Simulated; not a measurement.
# MgF2, r2SCAN: a self-consistent calculation at fixed positions

Program: an electronic-structure code (development build), plane waves with its own PAW datasets. The cell is a known structure type with other elements put in, then strained and with its atoms displaced. It was generated, and needn't be a real material.

## Input

Lengths are in Å, energies in eV and positions fractional. Keys for the starting density, mixing and convergence are left out.

```yaml
crystal:
  lattice:
    - [3.029382, 0.007399, -0.002117]
    - [-1.508283, 2.619986, 0.006439]
    - [-0.003498, 0.010263, 4.960719]
  atoms:
    - { symbol: Mg, position: [0.91915, 0.946983, 0.041063] }
    - { symbol: F, position: [0.396122, 0.6941, 0.763684] }
    - { symbol: F, position: [0.68195, 0.33242, 0.287827] }
kpoints:
  mp_grid: { grid: [7, 7, 4], shift: [0.0, 0.5, 0.5] }
magnetization:
  spin_polarized: false
scf:
  occupations: { method: fermi_dirac }
  lower_state_search: "off"
hamiltonian:
  pseudopotentials: { kind: paw }
  xc: r2scan
basis:
  ecutwfc: 500
```

## Result

- Free energy: -3549.8577 eV per cell, -1183.2859 eV per atom (its zero depends on the PAW datasets)
- Energy extrapolated to zero smearing: -3549.8577 eV per cell
- Valence electrons: 24
- k-points at the start of the run: 98
- Spin: not polarised

Electrons near each atom are the smooth valence density's integral over a sphere (radii in Å: Mg 1.40, F 0.96). The spheres may overlap, only waves up to 11 Å⁻¹ are summed, and the values aren't ionic charges.

| Atom | Electrons |
|---|---|
| Mg 1 | 9.28 |
| F 2 | 6.70 |
| F 3 | 6.72 |

Long-wave Fourier components of the smooth valence density, as its integral over the cell times exp(-iG·r), in electrons:

| h k l | d, Å | Re | Im |
|---|---|---|---|
| 0 0 1 | 4.961 | 7.00 | -1.91 |
| 1 0 0 | 2.629 | -0.36 | 4.83 |
| 0 1 0 | 2.624 | 2.02 | 2.55 |
| 1 -1 0 | 2.618 | 2.06 | 1.90 |
| 0 0 2 | 2.480 | -3.51 | -0.15 |
| 1 0 1 | 2.324 | 13.1 | -1.45 |
| 0 1 1 | 2.323 | -1.60 | 2.47 |
| 1 0 -1 | 2.322 | -2.30 | 4.98 |
| 1 -1 -1 | 2.318 | 14.3 | 2.64 |
| 0 1 -1 | 2.315 | 13.8 | 4.19 |
| 1 -1 1 | 2.312 | -1.28 | 2.03 |
| 0 1 2 | 1.806 | 8.80 | -2.47 |
| 1 0 2 | 1.805 | 8.44 | -2.03 |
| 1 -1 -2 | 1.804 | 6.42 | 3.82 |

This state isn't known to be the ground state.
